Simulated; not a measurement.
# SeP, r2SCAN: a self-consistent calculation at fixed positions

Program: an electronic-structure code (development build), plane waves with its own PAW datasets. The system is an isolated atom, molecule or cluster in a periodic box.

## Input

Lengths are in Å, energies in eV and positions fractional. Keys for the starting density, mixing and convergence are left out.

```yaml
crystal:
  lattice:
    - [13.509998, 0.0, 0.0]
    - [0.0, 13.870787, 0.0]
    - [0.0, 0.0, 11.755443]
  atoms:
    - { symbol: Se, position: [0.772496, 0.913252, 0.611331] }
    - { symbol: P, position: [0.915165, 0.765935, 0.604761] }
kpoints:
  mp_grid: { grid: [1, 1, 1], shift: [0.0, 0.0, 0.0] }
magnetization:
  spin_polarized: false
scf:
  occupations: { method: fermi_dirac, width: 0.0999 }
  lower_state_search: "off"
hamiltonian:
  pseudopotentials: { kind: paw }
  xc: r2scan
basis:
  ecutwfc: 500
```

## Result

- Free energy: -6232.1679 eV per cell, -3116.0839 eV per atom (its zero depends on the PAW datasets)
- Energy extrapolated to zero smearing: -6232.0554 eV per cell
- Valence electrons: 21
- k-points at the start of the run: 1
- Spin: not polarised

Electrons near each atom are the smooth valence density's integral over a sphere (radii in Å: Se 1.40, P 1.39). The spheres may overlap, only waves up to 11 Å⁻¹ are summed, and the values aren't ionic charges.

| Atom | Electrons |
|---|---|
| Se 1 | 14.53 |
| P 2 | 3.65 |

Long-wave Fourier components of the smooth valence density, as its integral over the cell times exp(-iG·r), in electrons:

| h k l | d, Å | Re | Im |
|---|---|---|---|
| 0 1 0 | 13.871 | 13.9 | 12.8 |
| 1 0 0 | 13.510 | 6.23 | 17.9 |
| 0 0 1 | 11.755 | -15.5 | 12.8 |
| 1 1 0 | 9.678 | -7.87 | 18.1 |
| 1 -1 0 | 9.678 | 12.5 | 8.34 |
| 0 1 1 | 8.968 | -18.0 | -0.81 |
| 0 1 -1 | 8.968 | -2.59 | -18.1 |
| 1 0 1 | 8.868 | -15.6 | -9.61 |
| 1 0 -1 | 8.868 | 6.46 | -16.9 |
| 1 1 1 | 7.472 | -5.24 | -18.2 |
| 1 1 -1 | 7.472 | 16.9 | -8.58 |
| 1 -1 1 | 7.472 | -14.6 | 1.42 |
| 1 -1 -1 | 7.472 | -3.82 | -13.8 |
| 0 2 0 | 6.935 | 2.87 | 13.9 |

This state isn't known to be the ground state.
